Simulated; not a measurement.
# Mg2Na2Sb2, a composed functional: a self-consistent calculation at fixed positions

Program: an electronic-structure code (development build), plane waves with its own PAW datasets. The cell is strained, with displaced atoms. It was generated, and needn't be a real material.

## Input

Lengths are in Å, energies in eV and positions fractional. Keys for the starting density, mixing and convergence are left out.

```yaml
crystal:
  lattice:
    - [4.589092, 0.003365, 0.014498]
    - [0.003365, 4.615907, 0.004248]
    - [0.023804, 0.006975, 7.542718]
  atoms:
    - { symbol: Mg, position: [0.004723, 0.035795, 0.990394] }
    - { symbol: Mg, position: [0.483238, 0.559562, 0.98745] }
    - { symbol: Na, position: [0.536197, 0.029856, 0.625001] }
    - { symbol: Na, position: [0.006569, 0.538404, 0.3739] }
    - { symbol: Sb, position: [0.472115, 0.978933, 0.211536] }
    - { symbol: Sb, position: [0.94743, 0.434156, 0.78283] }
kpoints:
  mp_grid: { grid: [4, 4, 3], shift: [0.5, 0.5, 0.0] }
magnetization:
  spin_polarized: false
scf:
  occupations: { method: fermi_dirac, width: 0.0448 }
  lower_state_search: "off"
hamiltonian:
  pseudopotentials: { kind: paw }
  xc:
    exchange: { pbe: { weight: 1.0, kappa: 0.809, mu: 0.2372 } }
    correlation: pbesol
basis:
  ecutwfc: 420
```

## Result

- Free energy: -19858.2449 eV per cell, -3309.7075 eV per atom (its zero depends on the PAW datasets)
- Energy extrapolated to zero smearing: -19858.2449 eV per cell
- Valence electrons: 68
- k-points at the start of the run: 24
- Spin: not polarised

Electrons near each atom are the smooth valence density's integral over a sphere (radii in Å: Mg 1.40, Na 1.40, Sb 1.40). The spheres may overlap, only waves up to 11 Å⁻¹ are summed, and the values aren't ionic charges.

| Atom | Electrons |
|---|---|
| Mg 1 | 9.13 |
| Mg 2 | 9.06 |
| Na 3 | 8.25 |
| Na 4 | 8.22 |
| Sb 5 | 13.30 |
| Sb 6 | 13.37 |

Long-wave Fourier components of the smooth valence density, as the integral over the cell of the density times exp(-iG·r), in electrons:

| h k l | d, Å | Re | Im |
|---|---|---|---|
| 0 0 1 | 7.543 | 12.7 | 1.33 |
| 0 1 0 | 4.616 | 1.33 | -1.62 |
| 1 0 0 | 4.589 | -0.21 | 2.06 |
| 0 1 1 | 3.940 | 8.66 | -10.0 |
| 0 1 -1 | 3.934 | -7.01 | 10.6 |
| 1 0 1 | 3.932 | -7.15 | 8.46 |
| 1 0 -1 | 3.909 | 6.12 | -11.9 |
| 0 0 2 | 3.771 | -3.86 | 1.46 |
| 1 1 0 | 3.257 | -14.8 | -8.50 |
| 1 -1 0 | 3.252 | -18.9 | 4.12 |
| 1 1 1 | 2.996 | 22.0 | -5.74 |
| 1 -1 1 | 2.990 | 15.9 | 6.24 |
| 1 1 -1 | 2.984 | 16.1 | -11.8 |
| 1 -1 -1 | 2.983 | 21.0 | 4.64 |

This state isn't known to be the ground state.
